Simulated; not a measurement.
# BrSc, a composed functional: a self-consistent calculation at fixed positions

Program: an electronic-structure code (development build), plane waves with its own PAW datasets. The cell is a known structure type with other elements put in, at an estimated volume. It was generated, and needn't be a real material.

## Input

Lengths are in Å, energies in eV and positions fractional. Keys for the starting density, mixing and convergence are left out.

```yaml
crystal:
  lattice:
    - [0.0, 2.893924, 2.893924]
    - [2.893924, 0.0, 2.893924]
    - [2.893924, 2.893924, 0.0]
  atoms:
    - { symbol: Br, position: [0.5, 0.5, 0.5] }
    - { symbol: Sc, position: [0.0, 0.0, 0.0] }
kpoints:
  mp_grid: { grid: [3, 3, 3], shift: [0, 0, 0] }
magnetization:
  spin_polarized: false
scf:
  occupations: { method: gaussian, width: 0.0356 }
hamiltonian:
  pseudopotentials: { kind: paw }
  xc:
    exchange: hjs_pbesol
    correlation: pbesol
    exx: { coeff: 0.21, omega: 0.269 }
basis:
  ecutwfc: 420
```

## Result

The hybrid ran on the mesh above. Its free energy and density were then corrected to a 5×5×5 mesh, by adding the change that a PBEsol run showed between the two meshes.

- Free energy: -4867.5558 eV per cell, -2433.7779 eV per atom (its zero depends on the PAW datasets)
- Valence electrons: 18
- k-points at the start of the run: 4
- Spin: not polarised

Electrons near each atom are the smooth valence density's integral over a sphere (radii in Å: Br 1.40, Sc 1.40). The spheres may overlap, only waves up to 11 Å⁻¹ are summed, and the values aren't ionic charges.

| Atom | Electrons |
|---|---|
| Br 1 | 6.17 |
| Sc 2 | 9.42 |

Long-wave Fourier components of the smooth valence density, as its integral over the cell times exp(-iG·r), in electrons:

| h k l | d, Å | Re | Im |
|---|---|---|---|
| 0 0 1 | 3.342 | 3.49 | 0.00 |
| 0 1 0 | 3.342 | 3.49 | 0.00 |
| 1 0 0 | 3.342 | 3.49 | 0.00 |
| 1 1 1 | 3.342 | 3.49 | 0.00 |
| 0 1 1 | 2.894 | 8.67 | 0.00 |
| 1 0 1 | 2.894 | 8.67 | 0.00 |
| 1 1 0 | 2.894 | 8.67 | 0.00 |
| 0 1 -1 | 2.046 | 5.14 | 0.00 |
| 1 0 -1 | 2.046 | 5.14 | 0.00 |
| 1 1 2 | 2.046 | 5.14 | 0.00 |
| 1 2 1 | 2.046 | 5.14 | 0.00 |
| 1 -1 0 | 2.046 | 5.14 | 0.00 |
| 2 1 1 | 2.046 | 5.14 | 0.00 |
| 0 1 2 | 1.745 | 3.10 | 0.00 |

This state isn't known to be the ground state.
